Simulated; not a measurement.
# Sb2Fe2F8, a composed functional: a self-consistent calculation at fixed positions

Program: an electronic-structure code (development build), plane waves with its own PAW datasets. The cell is a known structure type with other elements put in, then strained and with its atoms displaced. It was generated, and needn't be a real material.

## Input

Lengths are in Å, energies in eV and positions fractional. Keys for the starting density, mixing and convergence are left out.

```yaml
crystal:
  lattice:
    - [0.012568, 5.084272, -0.035318]
    - [6.028566, -2.527044, 0.014752]
    - [1.340963, 0.04136, -5.591503]
  atoms:
    - { symbol: Sb, position: [0.221356, 0.011723, 0.76095] }
    - { symbol: Sb, position: [0.824461, 0.991788, 0.244245] }
    - { symbol: Fe, position: [0.501033, 0.508182, 0.988737] }
    - { symbol: Fe, position: [0.016473, 0.506218, 0.518292] }
    - { symbol: F, position: [0.74217, 0.371987, 0.811676] }
    - { symbol: F, position: [0.38068, 0.607509, 0.672389] }
    - { symbol: F, position: [0.245377, 0.60356, 0.183232] }
    - { symbol: F, position: [0.612864, 0.387463, 0.318443] }
    - { symbol: F, position: [0.151959, 0.167219, 0.042173] }
    - { symbol: F, position: [0.980684, 0.797519, 0.478741] }
    - { symbol: F, position: [0.80863, 0.79879, 0.971811] }
    - { symbol: F, position: [0.007784, 0.195316, 0.535807] }
kpoints:
  mp_grid: { grid: [4, 3, 3], shift: [0.5, 0.5, 0.0] }
magnetization:
  spin_polarized: false
scf:
  occupations: { method: fermi_dirac }
  lower_state_search: "off"
hamiltonian:
  pseudopotentials: { kind: paw }
  xc: { exchange: r2scan, correlation: pbe }
basis:
  ecutwfc: 500
```

## Result

- Free energy: -28440.3708 eV per cell, -2370.0309 eV per atom (its zero depends on the PAW datasets)
- Energy extrapolated to zero smearing: -28440.2907 eV per cell
- Valence electrons: 118
- k-points at the start of the run: 18
- Spin: not polarised

Electrons near each atom are the smooth valence density's integral over a sphere (radii in Å: Sb 1.40, Fe 1.40, F 0.96). The spheres may overlap, only waves up to 11 Å⁻¹ are summed, and the values aren't ionic charges.

| Atom | Electrons |
|---|---|
| Sb 1 | 12.85 |
| Sb 2 | 13.25 |
| Fe 3 | 15.62 |
| Fe 4 | 15.69 |
| F 5 | 6.73 |
| F 6 | 6.75 |
| F 7 | 6.72 |
| F 8 | 6.70 |
| F 9 | 6.88 |
| F 10 | 6.79 |
| F 11 | 6.79 |
| F 12 | 6.76 |

Long-wave Fourier components of the smooth valence density, as its integral over the cell times exp(-iG·r), in electrons:

| h k l | d, Å | Re | Im |
|---|---|---|---|
| 0 1 0 | 5.868 | -14.6 | 0.78 |
| 0 0 1 | 5.590 | 0.49 | 2.55 |
| 1 0 0 | 4.668 | 15.6 | -1.38 |
| 1 -1 0 | 4.662 | 19.3 | 0.89 |
| 0 1 1 | 4.623 | 4.15 | -1.78 |
| 1 0 1 | 3.785 | -13.6 | -0.81 |
| 1 -1 -1 | 3.731 | 13.6 | 3.28 |
| 0 1 -1 | 3.645 | 1.23 | 2.40 |
| 1 -1 1 | 3.447 | 40.9 | -4.04 |
| 1 0 -1 | 3.410 | -38.4 | 3.60 |
| 1 1 0 | 3.103 | 19.2 | 0.15 |
| 1 -2 0 | 3.098 | 19.8 | -3.91 |
| 1 1 1 | 2.968 | 35.2 | -6.16 |
| 1 -2 -1 | 2.939 | -32.5 | 0.26 |

This state isn't known to be the ground state.
